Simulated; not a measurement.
# NaCrSe2, B3LYP: a self-consistent calculation at fixed positions

Program: an electronic-structure code (development build), plane waves with its own PAW datasets. The cell is strained, with displaced atoms. It was generated, and needn't be a real material.

## Input

Lengths are in Å, energies in eV and positions fractional. Keys for the starting density, mixing and convergence are left out.

```yaml
crystal:
  lattice:
    - [1.892808, 3.455848, -0.014162]
    - [-1.763963, 3.38146, -0.04018]
    - [0.004445, -2.336253, 6.742429]
  atoms:
    - { symbol: Na, position: [0.524171, 0.563187, 0.510947], spin: 0.0 }
    - { symbol: Cr, position: [0.933355, 0.963759, 0.971547], spin: 3.0 }
    - { symbol: Se, position: [0.200409, 0.326407, 0.790824], spin: 0.0 }
    - { symbol: Se, position: [0.714238, 0.712074, 0.195352], spin: 0.0 }
kpoints:
  mp_grid: { grid: [3, 4, 2], shift: [0, 0, 0] }
magnetization:
  spin_polarized: true
scf:
  occupations: { method: fermi_dirac, width: 0.0418 }
hamiltonian:
  pseudopotentials: { kind: paw }
  xc: b3lyp
basis:
  ecutwfc: 420
```

## Result

The hybrid ran on the mesh above. Its free energy and density were then corrected to a 6×6×3 mesh, by adding the change that a BLYP run showed between the two meshes.

- Free energy: -15834.4883 eV per cell, -3958.6221 eV per atom (its zero depends on the PAW datasets)
- Valence electrons: 55
- k-points at the start of the run: 14
- Spin: collinear
- Total spin moment of the cell: about 3.0 μB

Electrons near each atom are the smooth valence density's integral over a sphere (radii in Å: Na 1.40, Cr 1.40, Se 1.40). The spheres may overlap, only waves up to 11 Å⁻¹ are summed, and the values aren't ionic charges. The spin moments are the program's own, from other spheres that don't overlap.

| Atom | Electrons | Spin moment, μB |
|---|---|---|
| Na 1 | 8.30 | 0.00 |
| Cr 2 | 13.30 | 2.73 |
| Se 3 | 15.37 | -0.06 |
| Se 4 | 15.09 | -0.12 |

Long-wave Fourier components of the smooth valence density, as the integral over the cell of the density times exp(-iG·r), in electrons:

| h k l | d, Å | Re | Im |
|---|---|---|---|
| 0 0 1 | 6.723 | 12.9 | 3.16 |
| 1 1 -1 | 3.378 | 3.16 | 7.80 |
| 0 0 2 | 3.362 | -3.12 | 0.84 |
| 1 0 0 | 3.237 | 3.16 | 5.26 |
| 1 1 0 | 3.219 | -7.98 | -0.89 |
| 0 1 0 | 3.123 | -4.76 | 5.71 |
| 1 0 -1 | 3.112 | -4.60 | -3.01 |
| 0 1 -1 | 3.043 | -6.03 | 1.96 |
| 1 1 -2 | 2.851 | 34.9 | 1.22 |
| 1 0 1 | 2.754 | 32.5 | 9.69 |
| 0 1 1 | 2.660 | 29.3 | -0.68 |
| 1 1 1 | 2.586 | -10.6 | 7.66 |
| 1 0 -2 | 2.537 | -9.32 | -1.46 |
| 0 1 -2 | 2.518 | -2.21 | 1.51 |

This state isn't known to be the ground state. The atoms' spin moments are those before the correction to the finer mesh.
